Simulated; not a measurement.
# Co2Se4Zr2, PBE: a self-consistent calculation at fixed positions

Program: an electronic-structure code (development build), plane waves with its own PAW datasets. The cell is a known structure type with other elements put in, at an estimated volume. It was generated, and needn't be a real material.

## Input

Lengths are in Å, energies in eV and positions fractional. Keys for the starting density, mixing and convergence are left out.

```yaml
crystal:
  lattice:
    - [7.069571, 0.0, 0.0]
    - [0.0, 7.069571, 0.0]
    - [0.0, 0.0, 3.365369]
  atoms:
    - { symbol: Co, position: [0.5, 0.0, 0.0] }
    - { symbol: Co, position: [0.0, 0.5, 0.0] }
    - { symbol: Se, position: [0.347, 0.1528, 0.5] }
    - { symbol: Se, position: [0.8472, 0.347, 0.5] }
    - { symbol: Se, position: [0.653, 0.8472, 0.5] }
    - { symbol: Se, position: [0.1528, 0.653, 0.5] }
    - { symbol: Zr, position: [0.0, 0.0, 0.0] }
    - { symbol: Zr, position: [0.5, 0.5, 0.0] }
kpoints:
  mp_grid: { grid: [3, 3, 5], shift: [0.0, 0.0, 0.5] }
magnetization:
  spin_polarized: false
scf:
  occupations: { method: cold, width: 0.0959 }
  lower_state_search: "off"
hamiltonian:
  pseudopotentials: { kind: paw }
  xc: pbe
basis:
  ecutwfc: 420
```

## Result

- Free energy: -40498.7658 eV per cell, -5062.3457 eV per atom (its zero depends on the PAW datasets)
- Energy extrapolated to zero smearing: -40498.7666 eV per cell
- Valence electrons: 122
- k-points at the start of the run: 9
- Spin: not polarised

Electrons near each atom are the smooth valence density's integral over a sphere (radii in Å: Co 1.39, Se 1.40, Zr 1.40). The spheres may overlap, only waves up to 11 Å⁻¹ are summed, and the values aren't ionic charges.

| Atom | Electrons |
|---|---|
| Co 1 | 17.10 |
| Co 2 | 17.10 |
| Se 3 | 15.16 |
| Se 4 | 15.16 |
| Se 5 | 15.16 |
| Se 6 | 15.16 |
| Zr 7 | 9.72 |
| Zr 8 | 9.72 |

Long-wave Fourier components of the smooth valence density, as its integral over the cell times exp(-iG·r), in electrons:

| h k l | d, Å | Re | Im |
|---|---|---|---|
| 0 1 0 | 7.070 | 0.03 | 0.00 |
| 1 0 0 | 7.070 | 0.03 | 0.00 |
| 1 1 0 | 4.999 | -30.5 | 0.00 |
| 1 -1 0 | 4.999 | -30.5 | 0.00 |
| 0 2 0 | 3.535 | 24.5 | 0.00 |
| 2 0 0 | 3.535 | 24.5 | 0.00 |
| 0 0 1 | 3.365 | -6.97 | 0.00 |
| 1 2 0 | 3.162 | -34.5 | 0.00 |
| 1 -2 0 | 3.162 | 34.4 | 0.00 |
| 2 1 0 | 3.162 | 34.4 | 0.00 |
| 2 -1 0 | 3.162 | -34.5 | 0.00 |
| 0 1 1 | 3.039 | -0.02 | 0.00 |
| 0 1 -1 | 3.039 | -0.02 | 0.00 |
| 1 0 1 | 3.039 | -0.02 | 0.00 |

This state isn't known to be the ground state.
